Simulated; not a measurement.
# Pt2CdGeP4, BLYP: a self-consistent calculation at fixed positions

Program: an electronic-structure code (development build), plane waves with its own PAW datasets. The cell is a known structure type with other elements put in, at an estimated volume. It was generated, and needn't be a real material.

## Input

Lengths are in Å, energies in eV and positions fractional. Keys for the starting density, mixing and convergence are left out.

```yaml
crystal:
  lattice:
    - [-3.580693, 3.580693, 3.023245]
    - [3.580693, -3.580693, 3.023245]
    - [3.580693, 3.580693, -3.023245]
  atoms:
    - { symbol: Pt, position: [0.5, 0.0, 0.5] }
    - { symbol: Pt, position: [0.0, 0.5, 0.5] }
    - { symbol: Cd, position: [0.5, 0.5, 0.0] }
    - { symbol: Ge, position: [0.0, 0.0, 0.0] }
    - { symbol: P, position: [0.94972, 0.94972, 0.34988] }
    - { symbol: P, position: [0.05028, 0.40016, 0.0] }
    - { symbol: P, position: [0.59984, 0.59984, 0.65012] }
    - { symbol: P, position: [0.40016, 0.05028, 0.0] }
kpoints:
  mp_grid: { grid: [4, 4, 4], shift: [0.5, 0.5, 0.5] }
magnetization:
  spin_polarized: false
scf:
  occupations: { method: fermi_dirac }
  lower_state_search: "off"
hamiltonian:
  pseudopotentials: { kind: paw }
  xc: blyp
basis:
  ecutwfc: 420
```

## Result

- Free energy: -40706.9128 eV per cell, -5088.3641 eV per atom (its zero depends on the PAW datasets)
- Energy extrapolated to zero smearing: -40706.8032 eV per cell
- Valence electrons: 90
- k-points at the start of the run: 11
- Spin: not polarised

Electrons near each atom are the smooth valence density's integral over a sphere (radii in Å: Pt 1.40, Cd 1.40, Ge 1.40, P 1.39). The spheres may overlap, only waves up to 11 Å⁻¹ are summed, and the values aren't ionic charges.

| Atom | Electrons |
|---|---|
| Pt 1 | 16.60 |
| Pt 2 | 16.60 |
| Cd 3 | 19.13 |
| Ge 4 | 13.63 |
| P 5 | 4.42 |
| P 6 | 4.42 |
| P 7 | 4.42 |
| P 8 | 4.42 |

Long-wave Fourier components of the smooth valence density, as its integral over the cell times exp(-iG·r), in electrons:

| h k l | d, Å | Re | Im |
|---|---|---|---|
| 0 0 1 | 5.064 | 2.10 | 0.00 |
| 1 -1 0 | 5.064 | 2.10 | 0.00 |
| 0 1 0 | 4.620 | -4.03 | 0.00 |
| 0 1 -1 | 4.620 | -4.03 | 0.00 |
| 1 0 0 | 4.620 | -4.03 | 0.00 |
| 1 0 -1 | 4.620 | -4.03 | 0.00 |
| 1 -1 -1 | 3.581 | 44.8 | 0.00 |
| 1 -1 1 | 3.581 | 44.8 | 0.00 |
| 1 1 -1 | 3.023 | 38.4 | 0.00 |
| 0 1 1 | 2.830 | -3.76 | -4.42 |
| 0 1 -2 | 2.830 | -3.76 | -4.42 |
| 1 0 1 | 2.830 | -3.76 | -4.42 |
| 1 0 -2 | 2.830 | -3.76 | -4.42 |
| 1 -2 0 | 2.830 | -3.76 | -4.42 |

This state isn't known to be the ground state.
